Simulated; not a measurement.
# ScPb, r2SCAN: a self-consistent calculation at fixed positions

Program: an electronic-structure code (development build), plane waves with its own PAW datasets. The cell is a known structure type with other elements put in, then strained and with its atoms displaced. It was generated, and needn't be a real material.

## Input

Lengths are in Å, energies in eV and positions fractional. Keys for the starting density, mixing and convergence are left out.

```yaml
crystal:
  lattice:
    - [3.695298, -0.005923, -0.026714]
    - [-0.005923, 3.725422, 0.075154]
    - [-0.026714, 0.075154, 3.659962]
  atoms:
    - { symbol: Sc, position: [0.505015, 0.507513, 0.538722] }
    - { symbol: Pb, position: [0.003414, 0.03839, 0.952061] }
kpoints:
  mp_grid: { grid: [5, 5, 5], shift: [0.5, 0.5, 0.5] }
magnetization:
  spin_polarized: false
scf:
  occupations: { method: fermi_dirac, width: 0.0115 }
  lower_state_search: "off"
hamiltonian:
  pseudopotentials: { kind: paw }
  xc: r2scan
basis:
  ecutwfc: 500
```

## Result

- Free energy: -14061.9469 eV per cell, -7030.9734 eV per atom (its zero depends on the PAW datasets)
- Energy extrapolated to zero smearing: -14061.9462 eV per cell
- Valence electrons: 25
- k-points at the start of the run: 63
- Spin: not polarised

Electrons near each atom are the smooth valence density's integral over a sphere (radii in Å: Sc 1.40, Pb 1.40). The spheres may overlap, only waves up to 11 Å⁻¹ are summed, and the values aren't ionic charges.

| Atom | Electrons |
|---|---|
| Sc 1 | 9.41 |
| Pb 2 | 12.20 |

Long-wave Fourier components of the smooth valence density, as its integral over the cell times exp(-iG·r), in electrons:

| h k l | d, Å | Re | Im |
|---|---|---|---|
| 0 1 0 | 3.723 | 1.53 | -1.85 |
| 1 0 0 | 3.695 | 1.79 | 0.04 |
| 0 0 1 | 3.657 | 1.58 | 4.48 |
| 0 1 1 | 2.664 | 12.0 | -1.24 |
| 1 -1 0 | 2.626 | 11.8 | 1.47 |
| 1 1 0 | 2.619 | 11.7 | -2.08 |
| 1 0 -1 | 2.618 | 11.5 | -0.85 |
| 1 0 1 | 2.581 | 11.3 | 0.24 |
| 0 1 -1 | 2.558 | 10.6 | -2.13 |
| 1 -1 -1 | 2.174 | 0.44 | -1.56 |
| 1 1 1 | 2.148 | 0.48 | 1.60 |
| 1 1 -1 | 2.111 | -0.49 | -3.17 |
| 1 -1 1 | 2.095 | -0.36 | 3.24 |
| 0 2 0 | 1.861 | 6.96 | -2.05 |

This state isn't known to be the ground state.
